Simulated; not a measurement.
# Ti2S2, PBE +U: a self-consistent calculation at fixed positions

Program: an electronic-structure code (development build), plane waves with its own PAW datasets. The cell is a known structure type with other elements put in, at an estimated volume. It was generated, and needn't be a real material.

## Input

Lengths are in Å, energies in eV and positions fractional. Keys for the starting density, mixing and convergence are left out.

```yaml
crystal:
  lattice:
    - [5.2873058, 2.6436529, 2.6436529]
    - [2.6436529, 5.2873058, 2.6436529]
    - [2.6436529, 2.6436529, 5.2873058]
  atoms:
    - { symbol: Ti, position: [0.0, 0.0, 0.0], spin: 2.0 }
    - { symbol: Ti, position: [0.5, 0.5, 0.5], spin: -2.0 }
    - { symbol: S, position: [0.25, 0.25, 0.25] }
    - { symbol: S, position: [0.75, 0.75, 0.75] }
kpoints:
  mp_grid: { grid: [6, 6, 6], shift: [0.0, 0.0, 0.0] }
magnetization:
  spin_polarized: true
scf:
  occupations: { method: fermi_dirac }
hamiltonian:
  pseudopotentials: { kind: paw }
  xc: pbe
  hubbard:
    projectors: all-electron-ortho-atomic
    sites: [{ species: Ti, l: d, u_eff: 6.03 }]
basis:
  ecutwfc: 420
```

## Result

- Free energy: -6802.3306 eV per cell, -1700.5826 eV per atom (its zero depends on the PAW datasets)
- Energy extrapolated to zero smearing: -6802.3306 eV per cell
- Valence electrons: 36
- k-points at the start of the run: 112 (the crystal's symmetry wasn't imposed)
- Spin: collinear
- Total spin moment of the cell: about 0.0 μB

Electrons near each atom are the smooth valence density's integral over a sphere (radii in Å: Ti 1.40, S 1.32). The spheres may overlap, only waves up to 11 Å⁻¹ are summed, and the values aren't ionic charges. The spin moments are the program's own, from other spheres that don't overlap.

| Atom | Electrons | Spin moment, μB |
|---|---|---|
| Ti 1 | 10.64 | 1.61 |
| Ti 2 | 10.64 | -1.61 |
| S 3 | 5.55 | 0.00 |
| S 4 | 5.55 | 0.00 |

Long-wave Fourier components of the smooth valence density, as the integral over the cell of the density times exp(-iG·r), in electrons:

| h k l | d, Å | Re | Im |
|---|---|---|---|
| 2 2 2 | 3.053 | 9.18 | 0.00 |
| 0 1 1 | 3.053 | 9.30 | 0.00 |
| 1 0 1 | 3.053 | 9.17 | 0.00 |
| 1 1 0 | 3.053 | 9.17 | 0.00 |
| 1 1 2 | 2.644 | 17.4 | 0.00 |
| 1 2 1 | 2.644 | 17.4 | 0.00 |
| 2 1 1 | 2.644 | 17.3 | 0.00 |
| 2 3 3 | 1.869 | 10.3 | 0.00 |
| 1 0 -1 | 1.869 | 10.3 | 0.00 |
| 1 -1 0 | 1.869 | 10.3 | 0.00 |
| 3 3 2 | 1.869 | 9.89 | 0.00 |
| 0 1 -1 | 1.869 | 9.90 | 0.00 |
| 3 2 3 | 1.869 | 9.89 | 0.00 |
| 3 4 3 | 1.594 | 6.87 | 0.00 |

This state isn't known to be the ground state.
